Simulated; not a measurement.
# CsNa4P3, PBE: a self-consistent calculation at fixed positions

Program: an electronic-structure code (development build), plane waves with its own PAW datasets. The cell is a known structure type with other elements put in, then strained and with its atoms displaced. It was generated, and needn't be a real material.

## Input

Lengths are in Å, energies in eV and positions fractional. Keys for the starting density, mixing and convergence are left out.

```yaml
crystal:
  lattice:
    - [4.437234, -0.002511, -0.052791]
    - [-0.002511, 4.423471, 0.086811]
    - [-0.130946, 0.215332, 10.281736]
  atoms:
    - { symbol: Cs, position: [0.980979, 0.018162, 0.516443] }
    - { symbol: Na, position: [0.011209, 0.52333, 0.141656] }
    - { symbol: Na, position: [0.530795, 0.03412, 0.175151] }
    - { symbol: Na, position: [0.007518, 0.50273, 0.82194] }
    - { symbol: Na, position: [0.51076, 0.959207, 0.86543] }
    - { symbol: P, position: [0.41616, 0.582929, 0.293906] }
    - { symbol: P, position: [0.523333, 0.486286, 0.720178] }
    - { symbol: P, position: [0.012889, 0.951327, 0.000969] }
kpoints:
  mp_grid: { grid: [4, 4, 2], shift: [0.0, 0.5, 0.0] }
magnetization:
  spin_polarized: false
scf:
  occupations: { method: fermi_dirac, width: 0.0189 }
  lower_state_search: "off"
hamiltonian:
  pseudopotentials: { kind: paw }
  xc: pbe
basis:
  ecutwfc: 420
```

## Result

- Free energy: -13880.6072 eV per cell, -1735.0759 eV per atom (its zero depends on the PAW datasets)
- Energy extrapolated to zero smearing: -13880.6008 eV per cell
- Valence electrons: 60
- k-points at the start of the run: 16
- Spin: not polarised

Electrons near each atom are the smooth valence density's integral over a sphere (radii in Å: Cs 1.40, Na 1.40, P 1.39). The spheres may overlap, only waves up to 11 Å⁻¹ are summed, and the values aren't ionic charges.

| Atom | Electrons |
|---|---|
| Cs 1 | 6.69 |
| Na 2 | 8.64 |
| Na 3 | 8.53 |
| Na 4 | 8.61 |
| Na 5 | 8.55 |
| P 6 | 4.20 |
| P 7 | 4.25 |
| P 8 | 4.34 |

Long-wave Fourier components of the smooth valence density, as its integral over the cell times exp(-iG·r), in electrons:

| h k l | d, Å | Re | Im |
|---|---|---|---|
| 0 0 1 | 10.273 | 13.4 | 0.73 |
| 0 0 2 | 5.137 | -9.12 | -0.72 |
| 1 0 0 | 4.436 | 2.49 | 0.24 |
| 0 1 0 | 4.421 | 1.89 | 3.33 |
| 0 1 1 | 4.122 | -0.74 | 0.32 |
| 1 0 -1 | 4.110 | 0.36 | -1.88 |
| 1 0 1 | 4.037 | -1.96 | 1.90 |
| 0 1 -1 | 4.002 | -0.07 | 4.39 |
| 0 0 3 | 3.424 | -24.1 | 1.16 |
| 0 1 2 | 3.420 | 7.85 | 1.37 |
| 1 0 -2 | 3.399 | 7.64 | 4.09 |
| 1 0 2 | 3.317 | 9.71 | -3.27 |
| 0 1 -2 | 3.285 | 12.8 | -1.58 |
| 1 -1 0 | 3.132 | -18.9 | 2.93 |

This state isn't known to be the ground state.
